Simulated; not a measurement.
# Ti, PBE: a self-consistent calculation at fixed positions

Program: an electronic-structure code (development build), plane waves with its own PAW datasets. The system is an isolated atom, molecule or cluster in a periodic box.

## Input

Lengths are in Å, energies in eV and positions fractional. Keys for the starting density, mixing and convergence are left out.

```yaml
crystal:
  lattice:
    - [11.455781, 0.0, 0.0]
    - [0.0, 10.777889, 0.0]
    - [0.0, 0.0, 10.933825]
  atoms:
    - { symbol: Ti, position: [0.5, 0.5, 0.5], spin: 2.0 }
kpoints:
  mp_grid: { grid: [1, 1, 1], shift: [0.0, 0.0, 0.0] }
magnetization:
  spin_polarized: true
scf:
  occupations: { method: fermi_dirac }
hamiltonian:
  pseudopotentials: { kind: paw }
  xc: pbe
basis:
  ecutwfc: 420
```

## Result

- Free energy: -2494.4724 eV per cell, -2494.4724 eV per atom (its zero depends on the PAW datasets)
- Energy extrapolated to zero smearing: -2494.3829 eV per cell
- Valence electrons: 12
- k-points at the start of the run: 1 (the crystal's symmetry wasn't imposed)
- Spin: collinear
- Total spin moment of the cell: about 3.3 μB

Electrons near each atom are the smooth valence density's integral over a sphere (radii in Å: Ti 1.40). The spheres may overlap, only waves up to 11 Å⁻¹ are summed, and the values aren't ionic charges. The spin moments are the program's own, from other spheres that don't overlap.

| Atom | Electrons | Spin moment, μB |
|---|---|---|
| Ti 1 | 10.50 | 3.29 |

Long-wave Fourier components of the smooth valence density, as its integral over the cell times exp(-iG·r), in electrons:

| h k l | d, Å | Re | Im |
|---|---|---|---|
| 1 0 0 | 11.456 | -11.4 | 0.00 |
| 0 0 1 | 10.934 | -11.4 | 0.00 |
| 0 1 0 | 10.778 | -11.4 | 0.00 |
| 1 0 1 | 7.910 | 10.9 | 0.00 |
| 1 0 -1 | 7.910 | 10.9 | 0.00 |
| 1 1 0 | 7.850 | 10.9 | 0.00 |
| 1 -1 0 | 7.850 | 10.9 | 0.00 |
| 0 1 1 | 7.676 | 10.8 | 0.00 |
| 0 1 -1 | 7.676 | 10.8 | 0.00 |
| 1 1 1 | 6.377 | -10.4 | 0.00 |
| 1 1 -1 | 6.377 | -10.4 | 0.00 |
| 1 -1 1 | 6.377 | -10.4 | 0.00 |
| 1 -1 -1 | 6.377 | -10.4 | 0.00 |
| 2 0 0 | 5.728 | 10.1 | 0.00 |

This state isn't known to be the ground state.
